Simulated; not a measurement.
# S4GaSnCd, a composed functional: a self-consistent calculation at fixed positions

Program: an electronic-structure code (development build), plane waves with its own PAW datasets. The cell is a known structure type with other elements put in, then strained and with its atoms displaced. It was generated, and needn't be a real material.

## Input

Lengths are in Å, energies in eV and positions fractional. Keys for the starting density, mixing and convergence are left out.

```yaml
crystal:
  lattice:
    - [3.946431, -0.013983, 0.003883]
    - [-1.985325, 3.417792, -0.003474]
    - [0.012622, -0.00575, 12.800003]
  atoms:
    - { symbol: S, position: [0.002645, 0.002166, 0.346883] }
    - { symbol: S, position: [0.323768, 0.664726, 0.102192] }
    - { symbol: Ga, position: [0.329784, 0.655762, 0.283392] }
    - { symbol: Sn, position: [0.340716, 0.6737, 0.806451] }
    - { symbol: Cd, position: [0.003689, 0.007699, 0.536953] }
    - { symbol: S, position: [0.674529, 0.335664, 0.919157] }
    - { symbol: S, position: [0.332626, 0.668479, 0.60994] }
kpoints:
  mp_grid: { grid: [5, 5, 2], shift: [0.5, 0.5, 0.5] }
magnetization:
  spin_polarized: false
scf:
  occupations: { method: methfessel_paxton, width: 0.0135 }
  lower_state_search: "off"
hamiltonian:
  pseudopotentials: { kind: paw }
  xc: { exchange: r2scan, correlation: pbesol }
total_charge: -1
basis:
  ecutwfc: 500
```

## Result

- Free energy: -21748.5592 eV per cell, -3106.9370 eV per atom (its zero depends on the PAW datasets)
- Energy extrapolated to zero smearing: -21748.5591 eV per cell
- Valence electrons: 72
- k-points at the start of the run: 25
- Spin: not polarised

Electrons near each atom are the smooth valence density's integral over a sphere (radii in Å: S 1.32, Ga 1.40, Sn 1.40, Cd 1.40). The spheres may overlap, only waves up to 11 Å⁻¹ are summed, and the values aren't ionic charges.

| Atom | Electrons |
|---|---|
| S 1 | 5.52 |
| S 2 | 5.16 |
| Ga 3 | 12.07 |
| Sn 4 | 12.23 |
| Cd 5 | 18.93 |
| S 6 | 5.25 |
| S 7 | 5.61 |

Long-wave Fourier components of the smooth valence density, as its integral over the cell times exp(-iG·r), in electrons:

| h k l | d, Å | Re | Im |
|---|---|---|---|
| 0 0 1 | 12.800 | -14.8 | 2.98 |
| 0 0 2 | 6.400 | -0.34 | 3.48 |
| 0 0 3 | 4.267 | -10.8 | 16.4 |
| 1 -1 0 | 3.426 | 3.80 | 19.5 |
| 0 1 0 | 3.411 | 3.37 | 18.0 |
| 1 0 0 | 3.405 | 3.77 | -19.2 |
| 1 -1 1 | 3.312 | -15.6 | -1.79 |
| 1 -1 -1 | 3.308 | -19.9 | -1.88 |
| 0 1 -1 | 3.296 | -19.0 | -1.91 |
| 0 1 1 | 3.295 | -15.6 | 0.67 |
| 1 0 1 | 3.292 | -19.8 | 1.79 |
| 1 0 -1 | 3.290 | -14.9 | 1.99 |
| 0 0 4 | 3.200 | 6.94 | -28.6 |
| 1 -1 2 | 3.023 | 15.4 | -18.9 |

This state isn't known to be the ground state.
